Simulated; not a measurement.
# NiO2, PBEsol with spin-orbit coupling: a self-consistent calculation at fixed positions

Program: an electronic-structure code (development build), plane waves with its own PAW datasets. The cell is a crystal's, with a point defect. It was generated, and needn't be a real material.

## Input

Lengths are in Å, energies in eV and positions fractional. Keys for the starting density, mixing and convergence are left out.

```yaml
crystal:
  lattice:
    - [-2.107669, -0.029444, 2.087044]
    - [2.145826, -0.012654, 2.125201]
    - [0.01679, 4.200781, -0.042098]
  atoms:
    - { symbol: Ni, position: [0.993535, 0.002129, 0.99773], spin: 2, spin_axis: [0.004, 0.99994, -0.01002] }
    - { symbol: O, position: [0.011796, 0.001612, 0.502869] }
    - { symbol: O, position: [0.513267, 0.508221, 0.985742] }
kpoints:
  mp_grid: { grid: [6, 6, 4], shift: [0.0, 0.5, 0.5] }
magnetization:
  noncollinear: true
  spin_orbit: true
scf:
  occupations: { method: gaussian, width: 0.0826 }
hamiltonian:
  pseudopotentials: { kind: paw_fr }
  xc: pbesol
basis:
  ecutwfc: 420
```

## Result

- Free energy: -6921.1078 eV per cell, -2307.0359 eV per atom (its zero depends on the PAW datasets)
- Energy extrapolated to zero smearing: -6921.1005 eV per cell
- Valence electrons: 30
- k-points at the start of the run: 144
- Spin: spinor wavefunctions
- Total spin moment of the cell: about (0.0, 3.0, 0.0) μB

Electrons near each atom are the smooth valence density's integral over a sphere (radii in Å: Ni 1.38, O 0.95). The spheres may overlap, only waves up to 11 Å⁻¹ are summed, and the values aren't ionic charges. The spin moments are the program's own, under a smooth weight round each atom that overlaps its neighbours', so an atom can show some of a neighbour's spin and they needn't add up to the total.

| Atom | Electrons | Spin moment (x, y, z), μB |
|---|---|---|
| Ni 1 | 17.38 | 0.01, 1.38, -0.01 |
| O 2 | 5.25 | 0.01, 1.13, -0.01 |
| O 3 | 5.44 | 0.00, 0.60, -0.01 |

Long-wave Fourier components of the smooth valence density, as its integral over the cell times exp(-iG·r), in electrons:

| h k l | d, Å | Re | Im |
|---|---|---|---|
| 0 0 1 | 4.200 | 15.1 | 0.77 |
| 0 1 0 | 3.020 | 13.3 | 0.01 |
| 1 0 0 | 2.966 | 13.2 | 0.60 |
| 0 1 -1 | 2.462 | 4.74 | 0.16 |
| 1 0 -1 | 2.446 | 4.75 | 1.17 |
| 0 1 1 | 2.442 | 4.71 | -0.02 |
| 1 0 1 | 2.400 | 4.69 | 0.97 |
| 1 -1 0 | 2.126 | 17.2 | 0.29 |
| 1 1 0 | 2.106 | 17.0 | -0.38 |
| 0 0 2 | 2.100 | 16.9 | 0.76 |
| 1 -1 -1 | 1.903 | 10.0 | 0.19 |
| 1 1 -1 | 1.898 | 9.96 | -0.29 |
| 1 -1 1 | 1.891 | 9.97 | 1.06 |
| 1 1 1 | 1.867 | 9.88 | 0.56 |

This state isn't known to be the ground state.
